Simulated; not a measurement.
# Eu2Li2O4, PBE +U: a self-consistent calculation at fixed positions

Program: an electronic-structure code (development build), plane waves with its own PAW datasets. The cell is a known structure type with other elements put in, at an estimated volume. It was generated, and needn't be a real material. It carries a charge of -2 e.

## Input

Lengths are in Å, energies in eV and positions fractional. Keys for the starting density, mixing and convergence are left out.

```yaml
crystal:
  lattice:
    - [3.2204586, 0.0, 0.0]
    - [0.0, 6.60969104, 0.0]
    - [0.0, 0.0, 5.24917558]
  atoms:
    - { symbol: Eu, position: [0.25, 0.6347, 0.25] }
    - { symbol: Eu, position: [0.75, 0.3653, 0.75] }
    - { symbol: Li, position: [0.25, 0.126, 0.25] }
    - { symbol: Li, position: [0.75, 0.874, 0.75] }
    - { symbol: O, position: [0.25, 0.144, 0.75] }
    - { symbol: O, position: [0.75, 0.856, 0.25] }
    - { symbol: O, position: [0.25, 0.602, 0.75] }
    - { symbol: O, position: [0.75, 0.398, 0.25] }
kpoints:
  mp_grid: { grid: [6, 3, 4], shift: [0.0, 0.5, 0.0] }
magnetization:
  spin_polarized: true
scf:
  occupations: { method: fermi_dirac }
hamiltonian:
  pseudopotentials: { kind: paw }
  xc: pbe
  hubbard:
    projectors: all-electron-ortho-atomic
    sites: [{ species: Eu, l: f, u_eff: 4.0 }]
total_charge: -2
basis:
  ecutwfc: 420
```

## Result

- Free energy: -20199.2681 eV per cell, -2524.9085 eV per atom (its zero depends on the PAW datasets)
- Energy extrapolated to zero smearing: -20199.2614 eV per cell
- Valence electrons: 66
- k-points at the start of the run: 24
- Spin: collinear
- Total spin moment of the cell: about 14.0 μB

Electrons near each atom are the smooth valence density's integral over a sphere (radii in Å: Eu 1.40, Li 1.40, O 0.95). The spheres may overlap, only waves up to 11 Å⁻¹ are summed, and the values aren't ionic charges. The spin moments are the program's own, from other spheres that don't overlap.

| Atom | Electrons | Spin moment, μB |
|---|---|---|
| Eu 1 | 15.47 | 6.48 |
| Eu 2 | 15.47 | 6.48 |
| Li 3 | 2.63 | 0.01 |
| Li 4 | 2.63 | 0.01 |
| O 5 | 5.73 | -0.03 |
| O 6 | 5.73 | -0.03 |
| O 7 | 5.73 | -0.04 |
| O 8 | 5.73 | -0.04 |

Long-wave Fourier components of the smooth valence density, as the integral over the cell of the density times exp(-iG·r), in electrons:

| h k l | d, Å | Re | Im |
|---|---|---|---|
| 0 1 0 | 6.610 | -18.2 | 0.00 |
| 0 1 1 | 4.111 | 17.5 | 0.00 |
| 0 1 -1 | 4.111 | -17.5 | 0.00 |
| 0 2 0 | 3.305 | -2.14 | 0.00 |
| 1 1 0 | 2.895 | 10.1 | 0.00 |
| 1 -1 0 | 2.895 | -10.1 | 0.00 |
| 0 2 1 | 2.797 | -5.05 | 0.00 |
| 0 2 -1 | 2.797 | 5.05 | 0.00 |
| 1 0 1 | 2.745 | -4.49 | 0.00 |
| 1 0 -1 | 2.745 | 4.49 | 0.00 |
| 0 0 2 | 2.625 | -37.6 | 0.00 |
| 1 1 1 | 2.535 | 7.28 | 0.00 |
| 1 1 -1 | 2.535 | -7.28 | 0.00 |
| 1 -1 1 | 2.535 | 7.28 | 0.00 |

This state isn't known to be the ground state.
